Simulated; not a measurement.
# Sr4N8Si4, r2SCAN: a self-consistent calculation at fixed positions

Program: an electronic-structure code (development build), plane waves with its own PAW datasets. The cell matches entry 4343851 of the Crystallography Open Database, at 1.033 times its volume per atom.

## Input

Lengths are in Å, energies in eV and positions fractional. Keys for the starting density, mixing and convergence are left out.

```yaml
crystal:
  lattice:
    - [6.04682907, 0.0, 0.0]
    - [0.0, 7.4013073, 0.0]
    - [-2.22042959, 0.0, 5.10225686]
  atoms:
    - { symbol: Sr, position: [0.33876, 0.57382, 0.1755] }
    - { symbol: Sr, position: [0.66124, 0.07382, 0.3245] }
    - { symbol: Sr, position: [0.66124, 0.42618, 0.8245] }
    - { symbol: Sr, position: [0.33876, 0.92618, 0.6755] }
    - { symbol: "N", position: [0.20829, 0.58773, 0.58406] }
    - { symbol: "N", position: [0.79171, 0.08773, 0.91594] }
    - { symbol: "N", position: [0.79171, 0.41227, 0.41594] }
    - { symbol: "N", position: [0.20829, 0.91227, 0.08406] }
    - { symbol: Si, position: [0.1049, 0.1419, 0.0682] }
    - { symbol: Si, position: [0.8951, 0.6419, 0.4318] }
    - { symbol: Si, position: [0.8951, 0.8581, 0.9318] }
    - { symbol: Si, position: [0.1049, 0.3581, 0.5682] }
    - { symbol: "N", position: [0.21543, 0.22439, 0.3862] }
    - { symbol: "N", position: [0.78457, 0.72439, 0.1138] }
    - { symbol: "N", position: [0.78457, 0.77561, 0.6138] }
    - { symbol: "N", position: [0.21543, 0.27561, 0.8862] }
kpoints:
  mp_grid: { grid: [3, 3, 4], shift: [0.5, 0.5, 0.5] }
magnetization:
  spin_polarized: false
scf:
  occupations: { method: fermi_dirac }
  lower_state_search: "off"
hamiltonian:
  pseudopotentials: { kind: paw }
  xc: r2scan
basis:
  ecutwfc: 500
```

## Result

- Free energy: -19877.3690 eV per cell, -1242.3356 eV per atom (its zero depends on the PAW datasets)
- Energy extrapolated to zero smearing: -19877.3690 eV per cell
- Valence electrons: 96
- k-points at the start of the run: 12
- Spin: not polarised

Electrons near each atom are the smooth valence density's integral over a sphere (radii in Å: Sr 1.40, N 1.02, Si 1.40). The spheres may overlap, only waves up to 11 Å⁻¹ are summed, and the values aren't ionic charges.

| Atom | Electrons |
|---|---|
| Sr 1 | 8.05 |
| Sr 2 | 8.05 |
| Sr 3 | 8.05 |
| Sr 4 | 8.05 |
| N 5 | 5.11 |
| N 6 | 5.11 |
| N 7 | 5.11 |
| N 8 | 5.11 |
| Si 9 | 5.61 |
| Si 10 | 5.61 |
| Si 11 | 5.61 |
| Si 12 | 5.61 |
| N 13 | 5.15 |
| N 14 | 5.15 |
| N 15 | 5.15 |
| N 16 | 5.15 |

Long-wave Fourier components of the smooth valence density, as its integral over the cell times exp(-iG·r), in electrons:

| h k l | d, Å | Re | Im |
|---|---|---|---|
| 1 0 0 | 5.545 | 1.01 | 0.00 |
| 1 1 0 | 4.438 | -1.88 | 0.00 |
| 1 -1 0 | 4.438 | 1.88 | 0.00 |
| 0 1 1 | 4.201 | 4.84 | 0.00 |
| 0 1 -1 | 4.201 | 4.84 | 0.00 |
| 1 1 -1 | 4.049 | 4.67 | 0.00 |
| 1 -1 -1 | 4.049 | 4.67 | 0.00 |
| 0 2 0 | 3.701 | 4.21 | 0.00 |
| 1 2 0 | 3.078 | -8.01 | 0.00 |
| 1 -2 0 | 3.078 | -8.01 | 0.00 |
| 0 2 1 | 2.996 | -11.1 | 0.00 |
| 0 2 -1 | 2.996 | 11.1 | 0.00 |
| 1 2 -1 | 2.939 | -0.14 | 0.00 |
| 1 -2 -1 | 2.939 | 0.14 | 0.00 |

This state isn't known to be the ground state.
